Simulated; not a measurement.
# Zr2Si4, r2SCAN: a self-consistent calculation at fixed positions

Program: an electronic-structure code (development build), plane waves with its own PAW datasets. The cell is a known structure type with other elements put in, then strained and with its atoms displaced. It was generated, and needn't be a real material.

## Input

Lengths are in Å, energies in eV and positions fractional. Keys for the starting density, mixing and convergence are left out.

```yaml
crystal:
  lattice:
    - [-4.115338, 2.399086, -0.017419]
    - [0.011398, 2.387685, 4.276612]
    - [4.107142, 2.384969, 0.012543]
  atoms:
    - { symbol: Zr, position: [0.963782, 0.013974, 0.99502] }
    - { symbol: Zr, position: [0.834776, 0.484988, 0.281759] }
    - { symbol: Si, position: [0.682268, 0.962092, 0.40966] }
    - { symbol: Si, position: [0.370834, 0.992331, 0.677393] }
    - { symbol: Si, position: [0.088658, 0.489802, 0.879923] }
    - { symbol: Si, position: [0.422524, 0.559722, 0.574595] }
kpoints:
  mp_grid: { grid: [5, 4, 5], shift: [0.5, 0.0, 0.0] }
magnetization:
  spin_polarized: false
scf:
  occupations: { method: gaussian, width: 0.0166 }
  lower_state_search: "off"
hamiltonian:
  pseudopotentials: { kind: paw }
  xc: r2scan
basis:
  ecutwfc: 500
```

## Result

- Free energy: -10946.2746 eV per cell, -1824.3791 eV per atom (its zero depends on the PAW datasets)
- Energy extrapolated to zero smearing: -10946.2745 eV per cell
- Valence electrons: 40
- k-points at the start of the run: 51
- Spin: not polarised

Electrons near each atom are the smooth valence density's integral over a sphere (radii in Å: Zr 1.40, Si 1.40). The spheres may overlap, only waves up to 11 Å⁻¹ are summed, and the values aren't ionic charges.

| Atom | Electrons |
|---|---|
| Zr 1 | 10.71 |
| Zr 2 | 10.68 |
| Si 3 | 3.91 |
| Si 4 | 4.04 |
| Si 5 | 3.90 |
| Si 6 | 3.97 |

Long-wave Fourier components of the smooth valence density, as its integral over the cell times exp(-iG·r), in electrons:

| h k l | d, Å | Re | Im |
|---|---|---|---|
| 0 1 0 | 4.279 | 0.11 | -0.22 |
| 1 0 -1 | 4.111 | 1.01 | 3.88 |
| 1 0 0 | 3.736 | 9.20 | 6.75 |
| 0 1 1 | 3.721 | 6.16 | 4.69 |
| 1 1 0 | 3.720 | 2.15 | -4.66 |
| 0 0 1 | 3.716 | 3.38 | -4.39 |
| 1 -1 -1 | 2.975 | 10.0 | -0.74 |
| 1 1 -1 | 2.954 | 10.0 | -0.41 |
| 1 1 1 | 2.392 | 0.81 | 3.06 |
| 1 -1 0 | 2.355 | 1.12 | -1.46 |
| 0 2 1 | 2.349 | 3.82 | -4.10 |
| 0 1 -1 | 2.345 | 4.92 | -4.48 |
| 1 2 0 | 2.343 | 5.01 | 4.08 |
| 2 0 -1 | 2.299 | 1.20 | -1.77 |

This state isn't known to be the ground state.
